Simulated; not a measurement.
# Ge4Rh4Lu4, r2SCAN: a self-consistent calculation at fixed positions

Program: an electronic-structure code (development build), plane waves with its own PAW datasets. The cell is strained, with displaced atoms. It was generated, and needn't be a real material.

## Input

Lengths are in Å, energies in eV and positions fractional. Keys for the starting density, mixing and convergence are left out.

```yaml
crystal:
  lattice:
    - [6.667827, -0.090888, -0.04186]
    - [-0.056886, 4.163525, -0.012609]
    - [-0.046564, -0.022409, 7.418166]
  atoms:
    - { symbol: Ge, position: [0.76292, 0.269902, 0.590776] }
    - { symbol: Ge, position: [0.705253, 0.707855, 0.121759] }
    - { symbol: Ge, position: [0.296515, 0.253605, 0.90322] }
    - { symbol: Ge, position: [0.192664, 0.765998, 0.389152] }
    - { symbol: Rh, position: [0.15806, 0.231169, 0.567367] }
    - { symbol: Rh, position: [0.3575, 0.726408, 0.041813] }
    - { symbol: Rh, position: [0.654866, 0.258473, 0.955714] }
    - { symbol: Rh, position: [0.844209, 0.734731, 0.437497] }
    - { symbol: Lu, position: [0.490916, 0.23669, 0.318349] }
    - { symbol: Lu, position: [0.987728, 0.728206, 0.793375] }
    - { symbol: Lu, position: [0.007437, 0.244371, 0.206354] }
    - { symbol: Lu, position: [0.504804, 0.757996, 0.697026] }
kpoints:
  mp_grid: { grid: [3, 4, 3], shift: [0.0, 0.0, 0.5] }
magnetization:
  spin_polarized: false
scf:
  occupations: { method: cold, width: 0.0303 }
  lower_state_search: "off"
hamiltonian:
  pseudopotentials: { kind: paw }
  xc: r2scan
basis:
  ecutwfc: 500
```

## Result

- Free energy: -101858.2009 eV per cell, -8488.1834 eV per atom (its zero depends on the PAW datasets)
- Energy extrapolated to zero smearing: -101858.2007 eV per cell
- Valence electrons: 224
- k-points at the start of the run: 19
- Spin: not polarised

Electrons near each atom are the smooth valence density's integral over a sphere (radii in Å: Ge 1.40, Rh 1.40, Lu 1.40). The spheres may overlap, only waves up to 11 Å⁻¹ are summed, and the values aren't ionic charges.

| Atom | Electrons |
|---|---|
| Ge 1 | 13.48 |
| Ge 2 | 13.58 |
| Ge 3 | 13.59 |
| Ge 4 | 13.51 |
| Rh 5 | 16.53 |
| Rh 6 | 16.66 |
| Rh 7 | 16.59 |
| Rh 8 | 16.71 |
| Lu 9 | 23.00 |
| Lu 10 | 22.96 |
| Lu 11 | 23.01 |
| Lu 12 | 22.98 |

Long-wave Fourier components of the smooth valence density, as the integral over the cell of the density times exp(-iG·r), in electrons:

| h k l | d, Å | Re | Im |
|---|---|---|---|
| 0 0 1 | 7.418 | -4.15 | -1.37 |
| 1 0 0 | 6.666 | -3.05 | 1.49 |
| 1 0 -1 | 4.989 | -12.7 | 0.89 |
| 1 0 1 | 4.927 | -12.8 | -3.98 |
| 0 1 0 | 4.162 | -5.24 | -0.66 |
| 0 0 2 | 3.709 | -11.2 | 2.57 |
| 0 1 -1 | 3.640 | 23.2 | 2.79 |
| 0 1 1 | 3.620 | -35.3 | -1.09 |
| 1 -1 0 | 3.575 | 2.60 | -8.72 |
| 1 1 0 | 3.488 | -5.90 | -4.05 |
| 2 0 0 | 3.333 | 21.2 | -2.20 |
| 1 0 -2 | 3.259 | -22.1 | -0.32 |
| 1 0 2 | 3.224 | 6.05 | 0.36 |
| 1 -1 -1 | 3.222 | -2.00 | 10.0 |

This state isn't known to be the ground state.
